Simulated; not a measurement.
# Ta2Rh2, a composed functional: a self-consistent calculation at fixed positions

Program: an electronic-structure code (development build), plane waves with its own PAW datasets. The cell is a known structure type with other elements put in, at an estimated volume. It was generated, and needn't be a real material.

## Input

Lengths are in Å, energies in eV and positions fractional. Keys for the starting density, mixing and convergence are left out.

```yaml
crystal:
  lattice:
    - [1.67893764, 2.90800435, 0.0]
    - [-1.67893764, 2.90800435, 0.0]
    - [0.0, 0.0, 5.21825208]
  atoms:
    - { symbol: Ta, position: [0.0, 0.0, 0.0], spin: 0.0 }
    - { symbol: Ta, position: [0.0, 0.0, 0.5], spin: 0.0 }
    - { symbol: Rh, position: [0.33333, 0.33334, 0.25], spin: 1.0 }
    - { symbol: Rh, position: [0.66666, 0.66667, 0.75], spin: 1.0 }
kpoints:
  mp_grid: { grid: [6, 6, 4], shift: [0.0, 0.0, 0.0] }
magnetization:
  spin_polarized: true
scf:
  occupations: { method: fermi_dirac }
hamiltonian:
  pseudopotentials: { kind: paw }
  xc:
    exchange: { pbe: { weight: 1.0, kappa: 0.626, mu: 0.1671 } }
    correlation: { pbesol: 1.0 }
basis:
  ecutwfc: 420
```

## Result

- Free energy: -32466.7144 eV per cell, -8116.6786 eV per atom (its zero depends on the PAW datasets)
- Energy extrapolated to zero smearing: -32466.6785 eV per cell
- Valence electrons: 60
- k-points at the start of the run: 21
- Spin: collinear, with every site's spin moment under 0.01 μB

Electrons near each atom are the smooth valence density's integral over a sphere (radii in Å: Ta 1.40, Rh 1.40). The spheres may overlap, only waves up to 11 Å⁻¹ are summed, and the values aren't ionic charges.

| Atom | Electrons |
|---|---|
| Ta 1 | 12.67 |
| Ta 2 | 12.67 |
| Rh 3 | 17.68 |
| Rh 4 | 17.68 |

Long-wave Fourier components of the smooth valence density, as its integral over the cell times exp(-iG·r), in electrons:

| h k l | d, Å | Re | Im |
|---|---|---|---|
| 0 1 0 | 2.908 | 2.39 | 0.00 |
| 1 0 0 | 2.908 | 2.39 | 0.00 |
| 1 1 0 | 2.908 | 2.39 | 0.00 |
| 0 0 2 | 2.609 | -7.86 | 0.00 |
| 0 1 1 | 2.540 | -15.9 | 0.00 |
| 0 1 -1 | 2.540 | 15.9 | 0.00 |
| 1 0 1 | 2.540 | -15.9 | 0.00 |
| 1 0 -1 | 2.540 | 15.9 | 0.00 |
| 1 1 1 | 2.540 | 15.9 | 0.00 |
| 1 1 -1 | 2.540 | -15.9 | 0.00 |
| 0 1 2 | 1.942 | 12.8 | 0.00 |
| 0 1 -2 | 1.942 | 12.8 | 0.00 |
| 1 0 2 | 1.942 | 12.8 | 0.00 |
| 1 0 -2 | 1.942 | 12.8 | 0.00 |

This state isn't known to be the ground state.
